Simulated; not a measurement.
# FeMnF6, a composed functional: a self-consistent calculation at fixed positions

Program: an electronic-structure code (development build), plane waves with its own PAW datasets. The cell is a known structure type with other elements put in, at an estimated volume. It was generated, and needn't be a real material.

## Input

Lengths are in Å, energies in eV and positions fractional. Keys for the starting density, mixing and convergence are left out.

```yaml
crystal:
  lattice:
    - [0.0, 5.43712141, 0.0]
    - [5.43712141, 0.0, 0.0]
    - [2.7185612, 2.7185612, -4.14786397]
  atoms:
    - { symbol: Fe, position: [0.0, 0.0, 0.0] }
    - { symbol: Mn, position: [0.5, 0.5, 0.0] }
    - { symbol: F, position: [0.244, 0.244, 0.0] }
    - { symbol: F, position: [0.244, 0.756, 0.0] }
    - { symbol: F, position: [0.756, 0.756, 0.0] }
    - { symbol: F, position: [0.756, 0.244, 0.0] }
    - { symbol: F, position: [0.216, 0.216, 0.568] }
    - { symbol: F, position: [0.784, 0.784, 0.432] }
kpoints:
  mp_grid: { grid: [4, 4, 4], shift: [0.0, 0.0, 0.0] }
magnetization:
  spin_polarized: false
scf:
  occupations: { method: fermi_dirac }
  lower_state_search: "off"
hamiltonian:
  pseudopotentials: { kind: paw }
  xc: { exchange: b88, correlation: pbe }
basis:
  ecutwfc: 420
```

## Result

- Free energy: -13249.2496 eV per cell, -1656.1562 eV per atom (its zero depends on the PAW datasets)
- Energy extrapolated to zero smearing: -13248.9838 eV per cell
- Valence electrons: 73
- k-points at the start of the run: 13
- Spin: not polarised

Electrons near each atom are the smooth valence density's integral over a sphere (radii in Å: Fe 1.40, Mn 1.40, F 0.96). The spheres may overlap, only waves up to 11 Å⁻¹ are summed, and the values aren't ionic charges.

| Atom | Electrons |
|---|---|
| Fe 1 | 17.11 |
| Mn 2 | 14.30 |
| F 3 | 6.70 |
| F 4 | 6.70 |
| F 5 | 6.70 |
| F 6 | 6.70 |
| F 7 | 6.69 |
| F 8 | 6.69 |

Long-wave Fourier components of the smooth valence density, as its integral over the cell times exp(-iG·r), in electrons:

| h k l | d, Å | Re | Im |
|---|---|---|---|
| 0 1 0 | 4.547 | 4.70 | 0.00 |
| 0 1 1 | 4.547 | 4.70 | 0.00 |
| 1 0 0 | 4.547 | 4.70 | 0.00 |
| 1 0 1 | 4.547 | 4.70 | 0.00 |
| 0 0 1 | 4.148 | 38.0 | 0.00 |
| 1 1 1 | 3.845 | 36.0 | 0.00 |
| 1 -1 0 | 3.845 | 36.0 | 0.00 |
| 1 1 0 | 2.820 | 11.0 | 0.00 |
| 1 1 2 | 2.820 | 11.0 | 0.00 |
| 1 -1 1 | 2.820 | 11.0 | 0.00 |
| 1 -1 -1 | 2.820 | 11.0 | 0.00 |
| 0 2 1 | 2.719 | 9.91 | 0.00 |
| 2 0 1 | 2.719 | 9.91 | 0.00 |
| 0 1 2 | 2.465 | -4.20 | 0.00 |

This state isn't known to be the ground state.
